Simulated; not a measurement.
# F8Ba2Cu2, PBE: a self-consistent calculation at fixed positions

Program: an electronic-structure code (development build), plane waves with its own PAW datasets. The cell is disordered. It was generated, and needn't be a real material.

## Input

Lengths are in Å, energies in eV and positions fractional. Keys for the starting density, mixing and convergence are left out.

```yaml
crystal:
  lattice:
    - [4.9284, -0.495898, 0.036215]
    - [-0.172148, 6.157936, -0.801629]
    - [-0.825753, 0.637308, 6.126057]
  atoms:
    - { symbol: F, position: [0.410029, 0.048084, 0.18622] }
    - { symbol: F, position: [0.829973, 0.111129, 0.572077] }
    - { symbol: F, position: [0.352159, 0.664981, 0.675533] }
    - { symbol: F, position: [0.594717, 0.291801, 0.597145] }
    - { symbol: F, position: [0.958979, 0.490528, 0.522253] }
    - { symbol: F, position: [0.450075, 0.294877, 0.328771] }
    - { symbol: F, position: [0.302413, 0.495497, 0.447691] }
    - { symbol: F, position: [0.483431, 0.81501, 0.47662] }
    - { symbol: Ba, position: [0.137874, 0.342627, 0.93102] }
    - { symbol: Ba, position: [0.899013, 0.816723, 0.223317] }
    - { symbol: Cu, position: [0.5348, 0.996056, 0.802667] }
    - { symbol: Cu, position: [0.977439, 0.801605, 0.731092] }
kpoints:
  mp_grid: { grid: [4, 3, 3], shift: [0.0, 0.5, 0.0] }
magnetization:
  spin_polarized: false
scf:
  occupations: { method: fermi_dirac }
  lower_state_search: "off"
hamiltonian:
  pseudopotentials: { kind: paw }
  xc: pbe
basis:
  ecutwfc: 420
```

## Result

- Free energy: -31602.0248 eV per cell, -2633.5021 eV per atom (its zero depends on the PAW datasets)
- Energy extrapolated to zero smearing: -31601.9324 eV per cell
- Valence electrons: 114
- k-points at the start of the run: 19
- Spin: not polarised

Electrons near each atom are the smooth valence density's integral over a sphere (radii in Å: F 0.96, Ba 1.40, Cu 1.40). The spheres may overlap, only waves up to 11 Å⁻¹ are summed, and the values aren't ionic charges.

| Atom | Electrons |
|---|---|
| F 1 | 6.63 |
| F 2 | 6.63 |
| F 3 | 6.68 |
| F 4 | 6.62 |
| F 5 | 6.64 |
| F 6 | 6.60 |
| F 7 | 6.60 |
| F 8 | 6.69 |
| Ba 9 | 7.32 |
| Ba 10 | 7.33 |
| Cu 11 | 18.18 |
| Cu 12 | 18.19 |

Long-wave Fourier components of the smooth valence density, as the integral over the cell of the density times exp(-iG·r), in electrons:

| h k l | d, Å | Re | Im |
|---|---|---|---|
| 0 1 0 | 6.157 | 16.2 | 9.95 |
| 0 0 1 | 6.152 | -23.1 | 28.6 |
| 1 0 0 | 4.865 | -10.5 | -1.37 |
| 0 1 -1 | 4.441 | 28.2 | -14.4 |
| 0 1 1 | 4.268 | -0.89 | 10.4 |
| 1 0 -1 | 4.104 | 10.4 | -9.44 |
| 1 -1 0 | 4.088 | -15.4 | -2.11 |
| 1 1 0 | 3.593 | -13.8 | 29.9 |
| 1 0 1 | 3.581 | -5.82 | 2.50 |
| 1 -1 -1 | 3.557 | 6.85 | 9.23 |
| 1 1 -1 | 3.289 | -5.01 | -8.13 |
| 1 -1 1 | 3.271 | -0.05 | -19.2 |
| 0 2 0 | 3.078 | -0.13 | 13.1 |
| 0 0 2 | 3.076 | -16.9 | -2.41 |

This state isn't known to be the ground state.
